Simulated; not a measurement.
# Ba4As4Hg2, a composed functional: a self-consistent calculation at fixed positions

Program: an electronic-structure code (development build), plane waves with its own PAW datasets. The cell is a known structure type with other elements put in, then strained and with its atoms displaced. It was generated, and needn't be a real material.

## Input

Lengths are in Å, energies in eV and positions fractional. Keys for the starting density, mixing and convergence are left out.

```yaml
crystal:
  lattice:
    - [-0.010118, 0.085596, 6.910898]
    - [6.917933, -3.591031, 3.400083]
    - [6.919394, 3.574167, -3.420809]
  atoms:
    - { symbol: Ba, position: [0.278957, 0.046348, 0.689073] }
    - { symbol: Ba, position: [0.777694, 0.92818, 0.372506] }
    - { symbol: Ba, position: [0.114316, 0.682473, 0.015134] }
    - { symbol: Ba, position: [0.785812, 0.352452, 0.927396] }
    - { symbol: As, position: [0.309205, 0.821862, 0.38711] }
    - { symbol: As, position: [0.707885, 0.139238, 0.587612] }
    - { symbol: As, position: [0.170715, 0.424531, 0.80609] }
    - { symbol: As, position: [0.852865, 0.564685, 0.25868] }
    - { symbol: Hg, position: [0.266752, 0.512978, 0.455684] }
    - { symbol: Hg, position: [0.710185, 0.522254, 0.474395] }
kpoints:
  mp_grid: { grid: [4, 3, 3], shift: [0.5, 0.0, 0.5] }
magnetization:
  spin_polarized: false
scf:
  occupations: { method: fermi_dirac, width: 0.0543 }
  lower_state_search: "off"
hamiltonian:
  pseudopotentials: { kind: paw }
  xc: { exchange: r2scan, correlation: pbe }
basis:
  ecutwfc: 500
```

## Result

- Free energy: -70972.0547 eV per cell, -7097.2055 eV per atom (its zero depends on the PAW datasets)
- Energy extrapolated to zero smearing: -70972.0547 eV per cell
- Valence electrons: 140
- k-points at the start of the run: 18
- Spin: not polarised

Electrons near each atom are the smooth valence density's integral over a sphere (radii in Å: Ba 1.40, As 1.40, Hg 1.40). The spheres may overlap, only waves up to 11 Å⁻¹ are summed, and the values aren't ionic charges.

| Atom | Electrons |
|---|---|
| Ba 1 | 7.32 |
| Ba 2 | 7.37 |
| Ba 3 | 7.37 |
| Ba 4 | 7.31 |
| As 5 | 14.13 |
| As 6 | 14.07 |
| As 7 | 14.00 |
| As 8 | 14.31 |
| Hg 9 | 18.75 |
| Hg 10 | 18.78 |

Long-wave Fourier components of the smooth valence density, as its integral over the cell times exp(-iG·r), in electrons:

| h k l | d, Å | Re | Im |
|---|---|---|---|
| 0 1 1 | 6.919 | 38.2 | 2.90 |
| 0 1 0 | 6.428 | -39.1 | 6.78 |
| 0 0 1 | 6.415 | -46.8 | -6.13 |
| 1 0 -1 | 6.189 | 8.21 | -5.72 |
| 1 1 0 | 6.174 | 0.59 | 4.05 |
| 1 0 0 | 5.064 | 6.36 | 1.01 |
| 1 1 -1 | 4.941 | -2.28 | 2.75 |
| 1 -1 -1 | 4.094 | 16.8 | -5.00 |
| 1 1 1 | 4.079 | -24.3 | -0.30 |
| 1 0 -2 | 4.022 | -30.5 | 3.72 |
| 1 2 0 | 4.020 | 26.2 | 4.10 |
| 0 2 1 | 3.896 | -30.8 | 9.02 |
| 0 1 2 | 3.887 | -26.8 | -19.9 |
| 1 -1 -2 | 3.841 | 5.13 | 4.96 |

This state isn't known to be the ground state.
